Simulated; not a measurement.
# HAl2Se4, PBE: a self-consistent calculation at fixed positions

Program: an electronic-structure code (development build), plane waves with its own PAW datasets. The cell is a known structure type with other elements put in, then strained and with its atoms displaced. It was generated, and needn't be a real material.

## Input

Lengths are in Å, energies in eV and positions fractional. Keys for the starting density, mixing and convergence are left out.

```yaml
crystal:
  lattice:
    - [-0.005146, 5.469004, -0.02173]
    - [5.379876, -0.005146, 0.095833]
    - [2.592455, 2.75345, -5.707957]
  atoms:
    - { symbol: H, position: [0.00414, 0.990829, 0.998267] }
    - { symbol: Al, position: [0.782798, 0.269711, 0.530989] }
    - { symbol: Se, position: [0.414954, 0.410097, 0.713117] }
    - { symbol: Se, position: [0.630968, 0.099655, 0.2635] }
    - { symbol: Se, position: [0.874007, 0.90952, 0.723191] }
    - { symbol: Se, position: [0.104315, 0.616881, 0.265494] }
    - { symbol: Al, position: [0.500986, 0.512394, 0.97422] }
kpoints:
  mp_grid: { grid: [4, 4, 3], shift: [0.5, 0.5, 0.0] }
magnetization:
  spin_polarized: false
scf:
  occupations: { method: fermi_dirac, width: 0.1071 }
  lower_state_search: "off"
hamiltonian:
  pseudopotentials: { kind: paw }
  xc: pbe
basis:
  ecutwfc: 420
```

## Result

- Free energy: -22967.5781 eV per cell, -3281.0826 eV per atom (its zero depends on the PAW datasets)
- Energy extrapolated to zero smearing: -22967.4868 eV per cell
- Valence electrons: 71
- k-points at the start of the run: 24
- Spin: not polarised

Electrons near each atom are the smooth valence density's integral over a sphere (radii in Å: H 0.66, Al 1.40, Se 1.40). The spheres may overlap, only waves up to 11 Å⁻¹ are summed, and the values aren't ionic charges.

| Atom | Electrons |
|---|---|
| H 1 | 0.41 |
| Al 2 | 2.88 |
| Se 3 | 15.21 |
| Se 4 | 14.78 |
| Se 5 | 15.17 |
| Se 6 | 15.08 |
| Al 7 | 2.11 |

Long-wave Fourier components of the smooth valence density, as its integral over the cell times exp(-iG·r), in electrons:

| h k l | d, Å | Re | Im |
|---|---|---|---|
| 0 0 1 | 5.742 | -7.44 | 0.22 |
| 1 0 1 | 4.952 | -1.61 | -5.29 |
| 0 1 0 | 4.936 | 0.01 | -0.16 |
| 1 0 0 | 4.923 | -1.01 | 5.92 |
| 0 1 1 | 4.807 | 1.59 | 0.75 |
| 1 -1 0 | 3.838 | 0.63 | 3.93 |
| 1 1 1 | 3.831 | 0.90 | 5.66 |
| 1 -1 1 | 3.236 | -1.49 | 44.0 |
| 1 1 0 | 3.215 | 5.92 | 43.5 |
| 0 1 -1 | 3.171 | -0.17 | 1.40 |
| 1 1 2 | 3.159 | 2.17 | -45.1 |
| 1 -1 -1 | 3.148 | 0.09 | -44.3 |
| 1 0 2 | 3.147 | 0.53 | -1.39 |
| 1 0 -1 | 3.125 | 1.73 | 2.49 |

This state isn't known to be the ground state.
